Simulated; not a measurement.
# Rh3BSm, PBE +U with spin-orbit coupling: a self-consistent calculation at fixed positions

Program: an electronic-structure code (development build), plane waves with its own PAW datasets. The cell is a known structure type with other elements put in, then strained and with its atoms displaced. It was generated, and needn't be a real material.

## Input

Lengths are in Å, energies in eV and positions fractional. Keys for the starting density, mixing and convergence are left out.

```yaml
crystal:
  lattice:
    - [4.336505, -0.059087, -0.075766]
    - [-0.059087, 4.269111, -0.009602]
    - [-0.075766, -0.009602, 4.380044]
  atoms:
    - { symbol: Rh, position: [0.007889, 0.497815, 0.487399], spin: 1, spin_axis: [0.99975, -0.01362, -0.01747] }
    - { symbol: Rh, position: [0.500624, 0.003118, 0.497397], spin: 1, spin_axis: [0.99975, -0.01362, -0.01747] }
    - { symbol: Rh, position: [0.514579, 0.51541, 0.016123], spin: 1, spin_axis: [0.99975, -0.01362, -0.01747] }
    - { symbol: B, position: [0.499804, 0.500539, 0.534014] }
    - { symbol: Sm, position: [5.2e-05, 0.015298, 0.99181], spin: 5, spin_axis: [0.99975, -0.01362, -0.01747] }
kpoints:
  mp_grid: { grid: [4, 4, 4], shift: [0.5, 0.0, 0.0] }
magnetization:
  noncollinear: true
  spin_orbit: true
scf:
  occupations: { method: gaussian, width: 0.2373 }
hamiltonian:
  pseudopotentials: { kind: paw_fr }
  xc: pbe
  hubbard:
    projectors: all-electron-ortho-atomic
    sites: [{ species: Sm, l: f, u: 7.53, j: 0.68 }]
basis:
  ecutwfc: 420
```

## Result

- Free energy: -27625.3503 eV per cell, -5525.0701 eV per atom (its zero depends on the PAW datasets)
- Energy extrapolated to zero smearing: -27625.2924 eV per cell
- Valence electrons: 70
- k-points at the start of the run: 64
- Spin: spinor wavefunctions
- Total spin moment of the cell: about (2.4, -2.5, -2.3) μB

Electrons near each atom are the smooth valence density's integral over a sphere (radii in Å: Rh 1.40, B 1.15, Sm 1.40). The spheres may overlap, only waves up to 11 Å⁻¹ are summed, and the values aren't ionic charges. The spin moments are the program's own, under a smooth weight round each atom that overlaps its neighbours', so an atom can show some of a neighbour's spin and they needn't add up to the total.

| Atom | Electrons | Spin moment (x, y, z), μB |
|---|---|---|
| Rh 1 | 16.29 | -0.04, 0.04, 0.03 |
| Rh 2 | 16.31 | -0.03, 0.04, 0.03 |
| Rh 3 | 16.28 | -0.04, 0.04, 0.04 |
| B 4 | 3.12 | 0.00, 0.00, 0.00 |
| Sm 5 | 13.61 | 2.32, -2.40, -2.23 |

Eigenvalues of the Hubbard occupation matrices (spin and orbital together):

- Sm 5 4f: 0.00 0.01 0.01 0.01 0.01 0.01 0.01 0.01 0.01 1.00 1.00 1.00 1.00 1.00

Long-wave Fourier components of the smooth valence density, as its integral over the cell times exp(-iG·r), in electrons:

| h k l | d, Å | Re | Im |
|---|---|---|---|
| 0 0 1 | 4.378 | -4.10 | -1.63 |
| 1 0 0 | 4.333 | -4.05 | 0.61 |
| 0 1 0 | 4.268 | -4.07 | -0.23 |
| 1 0 -1 | 3.135 | -0.75 | 0.97 |
| 1 -1 0 | 3.083 | -0.83 | 1.44 |
| 0 1 -1 | 3.064 | -0.97 | -1.34 |
| 0 1 1 | 3.048 | -0.71 | 2.49 |
| 1 0 1 | 3.027 | -0.69 | 2.03 |
| 1 1 0 | 3.000 | -1.08 | -2.19 |
| 1 -1 -1 | 2.546 | 33.4 | -0.25 |
| 1 1 -1 | 2.507 | 32.8 | -3.41 |
| 1 -1 1 | 2.496 | 32.7 | 0.78 |
| 1 1 1 | 2.443 | 31.6 | -2.29 |
| 0 0 2 | 2.189 | 28.8 | 0.20 |

This state isn't known to be the ground state. An open f shell has many self-consistent states, and a run often ends in a higher one.
